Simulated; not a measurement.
# Zn5Y, PBE: a self-consistent calculation at fixed positions

Program: an electronic-structure code (development build), plane waves with its own PAW datasets. The cell is strained, with displaced atoms. It was generated, and needn't be a real material.

## Input

Lengths are in Å, energies in eV and positions fractional. Keys for the starting density, mixing and convergence are left out.

```yaml
crystal:
  lattice:
    - [2.63703, 4.575736, 0.003422]
    - [-2.607854, 4.558891, 0.005266]
    - [-0.001558, 0.004239, 4.426172]
  atoms:
    - { symbol: Zn, position: [0.499124, 0.485847, 0.499679] }
    - { symbol: Zn, position: [0.485601, 0.984815, 0.508839] }
    - { symbol: Zn, position: [0.991178, 0.51479, 0.504482] }
    - { symbol: Zn, position: [0.329633, 0.342478, 0.992879] }
    - { symbol: Zn, position: [0.662491, 0.665133, 0.004923] }
    - { symbol: "Y", position: [0.989775, 0.983505, 0.984594] }
kpoints:
  mp_grid: { grid: [4, 4, 4], shift: [0.0, 0.0, 0.5] }
magnetization:
  spin_polarized: false
scf:
  occupations: { method: cold, width: 0.0116 }
  lower_state_search: "off"
hamiltonian:
  pseudopotentials: { kind: paw }
  xc: pbe
basis:
  ecutwfc: 420
```

## Result

- Free energy: -20445.3601 eV per cell, -3407.5600 eV per atom (its zero depends on the PAW datasets)
- Energy extrapolated to zero smearing: -20445.3602 eV per cell
- Valence electrons: 71
- k-points at the start of the run: 32
- Spin: not polarised

Electrons near each atom are the smooth valence density's integral over a sphere (radii in Å: Zn 1.40, Y 1.40). The spheres may overlap, only waves up to 11 Å⁻¹ are summed, and the values aren't ionic charges.

| Atom | Electrons |
|---|---|
| Zn 1 | 11.35 |
| Zn 2 | 11.34 |
| Zn 3 | 11.33 |
| Zn 4 | 11.33 |
| Zn 5 | 11.34 |
| Y 6 | 8.76 |

Long-wave Fourier components of the smooth valence density, as its integral over the cell times exp(-iG·r), in electrons:

| h k l | d, Å | Re | Im |
|---|---|---|---|
| 1 1 0 | 4.567 | -12.0 | 0.75 |
| 1 0 0 | 4.561 | -12.6 | -0.17 |
| 0 1 0 | 4.536 | -13.2 | 2.06 |
| 0 0 1 | 4.426 | -2.64 | 1.68 |
| 1 1 1 | 3.182 | 5.21 | 1.12 |
| 1 0 1 | 3.177 | 5.98 | 0.77 |
| 1 0 -1 | 3.176 | 4.84 | 0.23 |
| 1 1 -1 | 3.175 | 6.38 | 1.66 |
| 0 1 1 | 3.170 | 5.34 | 0.65 |
| 0 1 -1 | 3.165 | 4.47 | -0.77 |
| 2 1 0 | 2.641 | 11.8 | 2.62 |
| 1 2 0 | 2.626 | 12.3 | -3.80 |
| 1 -1 0 | 2.622 | 12.1 | -1.18 |
| 2 2 0 | 2.284 | 16.0 | 4.52 |

This state isn't known to be the ground state.
